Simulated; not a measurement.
# Ga2SiMn3Ho3, PBE: a self-consistent calculation at fixed positions

Program: an electronic-structure code (development build), plane waves with its own PAW datasets. The cell is strained, with displaced atoms. It was generated, and needn't be a real material.

## Input

Lengths are in Å, energies in eV and positions fractional. Keys for the starting density, mixing and convergence are left out.

```yaml
crystal:
  lattice:
    - [3.464175, 6.033577, 0.014207]
    - [-3.501304, 6.055014, 0.01414]
    - [4.1e-05, 0.009991, 4.32438]
  atoms:
    - { symbol: Ga, position: [0.327654, 0.336063, 0.000421] }
    - { symbol: Ga, position: [0.672684, 0.662799, 0.992801] }
    - { symbol: Si, position: [0.010232, 0.988394, 0.496764] }
    - { symbol: Mn, position: [0.229886, 0.773637, 0.002372] }
    - { symbol: Mn, position: [0.76994, 0.993341, 0.99562] }
    - { symbol: Mn, position: [0.996053, 0.239904, 0.004774] }
    - { symbol: Ho, position: [0.553898, 0.43311, 0.496602] }
    - { symbol: Ho, position: [0.439722, 0.986978, 0.497596] }
    - { symbol: Ho, position: [0.007443, 0.560943, 0.50524] }
kpoints:
  mp_grid: { grid: [3, 3, 4], shift: [0.0, 0.0, 0.5] }
magnetization:
  spin_polarized: false
scf:
  occupations: { method: fermi_dirac }
  lower_state_search: "off"
hamiltonian:
  pseudopotentials: { kind: paw }
  xc: pbe
basis:
  ecutwfc: 420
```

## Result

- Free energy: -53848.7965 eV per cell, -5983.1996 eV per atom (its zero depends on the PAW datasets)
- Energy extrapolated to zero smearing: -53847.6518 eV per cell
- Valence electrons: 138
- k-points at the start of the run: 18
- Spin: not polarised

Electrons near each atom are the smooth valence density's integral over a sphere (radii in Å: Ga 1.40, Si 1.40, Mn 1.40, Ho 1.40). The spheres may overlap, only waves up to 11 Å⁻¹ are summed, and the values aren't ionic charges.

| Atom | Electrons |
|---|---|
| Ga 1 | 12.17 |
| Ga 2 | 12.17 |
| Si 3 | 3.20 |
| Mn 4 | 14.25 |
| Mn 5 | 14.20 |
| Mn 6 | 14.21 |
| Ho 7 | 18.95 |
| Ho 8 | 18.96 |
| Ho 9 | 18.96 |

Long-wave Fourier components of the smooth valence density, as its integral over the cell times exp(-iG·r), in electrons:

| h k l | d, Å | Re | Im |
|---|---|---|---|
| 0 1 0 | 6.051 | -8.33 | 1.50 |
| 1 1 0 | 6.044 | -8.11 | 0.69 |
| 1 0 0 | 6.019 | -7.14 | -1.41 |
| 0 0 1 | 4.324 | 6.95 | 0.14 |
| 1 1 1 | 3.525 | 13.1 | -2.08 |
| 0 1 1 | 3.522 | 13.7 | -0.87 |
| 1 0 1 | 3.516 | 15.6 | 2.10 |
| 0 1 -1 | 3.514 | 15.4 | -0.11 |
| 1 1 -1 | 3.509 | 14.2 | -0.08 |
| 1 0 -1 | 3.508 | 17.3 | 1.20 |
| 1 2 0 | 3.497 | -3.18 | -4.69 |
| 1 -1 0 | 3.483 | -4.94 | -0.46 |
| 2 1 0 | 3.479 | -5.16 | 1.49 |
| 0 2 0 | 3.026 | 15.1 | 5.69 |

This state isn't known to be the ground state.
